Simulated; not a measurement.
# Ga2Mo6, RPBE: a self-consistent calculation at fixed positions

Program: an electronic-structure code (development build), plane waves with its own PAW datasets. The cell is a slab in vacuum. It was generated, and needn't be a real material.

## Input

Lengths are in Å, energies in eV and positions fractional. Keys for the starting density, mixing and convergence are left out.

```yaml
crystal:
  lattice:
    - [4.728729, 0.0, 0.0]
    - [-2.35006, -4.095188, 0.0]
    - [0.0, 0.0, 16.947582]
  atoms:
    - { symbol: Ga, position: [0.712568, 0.363036, 0.127544] }
    - { symbol: Ga, position: [0.415299, 0.667118, 0.37651] }
    - { symbol: Mo, position: [0.02426, 0.003104, 0.115511] }
    - { symbol: Mo, position: [0.952706, 0.97523, 0.363344] }
    - { symbol: Mo, position: [0.646574, 0.337974, 0.288738] }
    - { symbol: Mo, position: [0.313341, 0.611273, 0.041348] }
    - { symbol: Mo, position: [0.738585, 0.333027, 0.463138] }
    - { symbol: Mo, position: [0.284689, 0.678443, 0.206591] }
kpoints:
  mp_grid: { grid: [5, 5, 1], shift: [0.5, 0.0, 0.0] }
magnetization:
  spin_polarized: false
scf:
  occupations: { method: gaussian, width: 0.0323 }
  lower_state_search: "off"
hamiltonian:
  pseudopotentials: { kind: paw }
  xc: rpbe
basis:
  ecutwfc: 420
```

## Result

- Free energy: -37342.9518 eV per cell, -4667.8690 eV per atom (its zero depends on the PAW datasets)
- Energy extrapolated to zero smearing: -37342.9474 eV per cell
- Valence electrons: 110
- k-points at the start of the run: 13
- Spin: not polarised

Electrons near each atom are the smooth valence density's integral over a sphere (radii in Å: Ga 1.40, Mo 1.40). The spheres may overlap, only waves up to 11 Å⁻¹ are summed, and the values aren't ionic charges.

| Atom | Electrons |
|---|---|
| Ga 1 | 12.12 |
| Ga 2 | 12.29 |
| Mo 3 | 12.36 |
| Mo 4 | 12.46 |
| Mo 5 | 12.32 |
| Mo 6 | 12.25 |
| Mo 7 | 12.17 |
| Mo 8 | 12.30 |

Long-wave Fourier components of the smooth valence density, as its integral over the cell times exp(-iG·r), in electrons:

| h k l | d, Å | Re | Im |
|---|---|---|---|
| 0 0 1 | 16.948 | 1.37 | -70.9 |
| 0 0 2 | 8.474 | -0.23 | -1.30 |
| 0 0 3 | 5.649 | 1.19 | -31.2 |
| 0 0 4 | 4.237 | -19.3 | -4.24 |
| 1 0 0 | 4.101 | -4.59 | 5.28 |
| 0 1 0 | 4.095 | -14.1 | 0.78 |
| 1 -1 0 | 4.089 | -8.84 | 2.87 |
| 1 0 1 | 3.986 | 6.85 | -11.3 |
| 1 0 -1 | 3.986 | 0.65 | -18.1 |
| 0 1 1 | 3.981 | -0.64 | 12.2 |
| 0 1 -1 | 3.981 | -4.14 | -1.43 |
| 1 -1 1 | 3.975 | 0.12 | 6.86 |
| 1 -1 -1 | 3.975 | 1.02 | -1.42 |
| 1 0 2 | 3.692 | -3.26 | -5.70 |

This state isn't known to be the ground state.
